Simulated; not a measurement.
# Tl6W2, r2SCAN: a self-consistent calculation at fixed positions

Program: an electronic-structure code (development build), plane waves with its own PAW datasets. The cell is a known structure type with other elements put in, at an estimated volume. It was generated, and needn't be a real material.

## Input

Lengths are in Å, energies in eV and positions fractional. Keys for the starting density, mixing and convergence are left out.

```yaml
crystal:
  lattice:
    - [3.32873, 5.765529, 0.0]
    - [-3.32873, 5.765529, 0.0]
    - [0.0, 0.0, 5.357175]
  atoms:
    - { symbol: Tl, position: [0.833, 0.833, 0.25] }
    - { symbol: Tl, position: [0.167, 0.666, 0.75] }
    - { symbol: Tl, position: [0.334, 0.833, 0.25] }
    - { symbol: Tl, position: [0.167, 0.167, 0.75] }
    - { symbol: Tl, position: [0.833, 0.334, 0.25] }
    - { symbol: Tl, position: [0.666, 0.167, 0.75] }
    - { symbol: W, position: [0.3333, 0.3334, 0.25] }
    - { symbol: W, position: [0.6666, 0.6667, 0.75] }
kpoints:
  mp_grid: { grid: [3, 3, 4], shift: [0.0, 0.0, 0.5] }
magnetization:
  spin_polarized: false
scf:
  occupations: { method: fermi_dirac }
  lower_state_search: "off"
hamiltonian:
  pseudopotentials: { kind: paw }
  xc: r2scan
basis:
  ecutwfc: 500
```

## Result

- Free energy: -89535.8753 eV per cell, -11191.9844 eV per atom (its zero depends on the PAW datasets)
- Energy extrapolated to zero smearing: -89535.7477 eV per cell
- Valence electrons: 106
- k-points at the start of the run: 8
- Spin: not polarised

Electrons near each atom are the smooth valence density's integral over a sphere (radii in Å: Tl 1.40, W 1.40). The spheres may overlap, only waves up to 11 Å⁻¹ are summed, and the values aren't ionic charges.

| Atom | Electrons |
|---|---|
| Tl 1 | 11.28 |
| Tl 2 | 11.28 |
| Tl 3 | 11.28 |
| Tl 4 | 11.28 |
| Tl 5 | 11.28 |
| Tl 6 | 11.28 |
| W 7 | 11.92 |
| W 8 | 11.92 |

Long-wave Fourier components of the smooth valence density, as its integral over the cell times exp(-iG·r), in electrons:

| h k l | d, Å | Re | Im |
|---|---|---|---|
| 0 1 0 | 5.766 | -1.01 | 0.00 |
| 1 0 0 | 5.766 | -1.01 | 0.00 |
| 1 1 0 | 5.766 | -1.00 | 0.00 |
| 0 1 1 | 3.925 | -0.90 | 0.01 |
| 0 1 -1 | 3.925 | 0.90 | -0.01 |
| 1 0 1 | 3.925 | -0.90 | -0.01 |
| 1 0 -1 | 3.925 | 0.90 | 0.01 |
| 1 1 1 | 3.925 | 0.91 | 0.00 |
| 1 1 -1 | 3.925 | -0.91 | 0.00 |
| 1 -1 0 | 3.329 | 0.84 | 0.01 |
| 1 2 0 | 3.329 | 0.84 | -0.01 |
| 2 1 0 | 3.329 | 0.84 | 0.01 |
| 0 2 0 | 2.883 | -26.9 | 0.00 |
| 2 0 0 | 2.883 | -26.9 | 0.00 |

This state isn't known to be the ground state.
